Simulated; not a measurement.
# BaMg2Li2Si2, a composed functional: a self-consistent calculation at fixed positions

Program: an electronic-structure code (development build), plane waves with its own PAW datasets. The cell is strained, with displaced atoms. It was generated, and needn't be a real material.

## Input

Lengths are in Å, energies in eV and positions fractional. Keys for the starting density, mixing and convergence are left out.

```yaml
crystal:
  lattice:
    - [2.340182, 4.025827, 0.003514]
    - [-2.33202, 4.021115, 0.001796]
    - [-2.331482, 1.344613, 8.773503]
  atoms:
    - { symbol: Ba, position: [0.016607, 0.968693, 0.005963] }
    - { symbol: Mg, position: [0.850782, 0.290296, 0.587845] }
    - { symbol: Mg, position: [0.097735, 0.732321, 0.405733] }
    - { symbol: Li, position: [0.429242, 0.135959, 0.27853] }
    - { symbol: Li, position: [0.582625, 0.838945, 0.708955] }
    - { symbol: Si, position: [0.767409, 0.470077, 0.27235] }
    - { symbol: Si, position: [0.24894, 0.497938, 0.720301] }
kpoints:
  mp_grid: { grid: [5, 5, 2], shift: [0.5, 0.5, 0.0] }
magnetization:
  spin_polarized: false
scf:
  occupations: { method: fermi_dirac }
  lower_state_search: "off"
hamiltonian:
  pseudopotentials: { kind: paw }
  xc: { exchange: r2scan, correlation: pbe }
basis:
  ecutwfc: 500
```

## Result

- Free energy: -11508.1906 eV per cell, -1644.0272 eV per atom (its zero depends on the PAW datasets)
- Energy extrapolated to zero smearing: -11508.1855 eV per cell
- Valence electrons: 44
- k-points at the start of the run: 26
- Spin: not polarised

Electrons near each atom are the smooth valence density's integral over a sphere (radii in Å: Ba 1.40, Mg 1.40, Li 1.40, Si 1.40). The spheres may overlap, only waves up to 11 Å⁻¹ are summed, and the values aren't ionic charges.

| Atom | Electrons |
|---|---|
| Ba 1 | 7.35 |
| Mg 2 | 8.87 |
| Mg 3 | 8.88 |
| Li 4 | 2.72 |
| Li 5 | 2.72 |
| Si 6 | 3.20 |
| Si 7 | 3.18 |

Long-wave Fourier components of the smooth valence density, as its integral over the cell times exp(-iG·r), in electrons:

| h k l | d, Å | Re | Im |
|---|---|---|---|
| 0 0 1 | 8.774 | -9.69 | -0.70 |
| 0 0 2 | 4.387 | 3.67 | -0.70 |
| 1 0 0 | 3.998 | 12.8 | 1.41 |
| 0 1 1 | 3.990 | 12.4 | -0.13 |
| 1 1 0 | 3.977 | 10.2 | 1.11 |
| 1 0 -1 | 3.864 | 0.20 | -0.72 |
| 0 1 0 | 3.859 | 0.51 | 0.97 |
| 1 1 1 | 3.849 | 3.22 | 0.15 |
| 1 0 1 | 3.447 | -8.08 | -3.35 |
| 0 1 2 | 3.441 | -7.97 | 1.31 |
| 1 1 -1 | 3.431 | -7.28 | -0.35 |
| 1 0 -2 | 3.205 | 1.87 | -1.08 |
| 0 1 -1 | 3.203 | 1.37 | 1.54 |
| 1 1 2 | 3.199 | -0.58 | -0.56 |

This state isn't known to be the ground state.
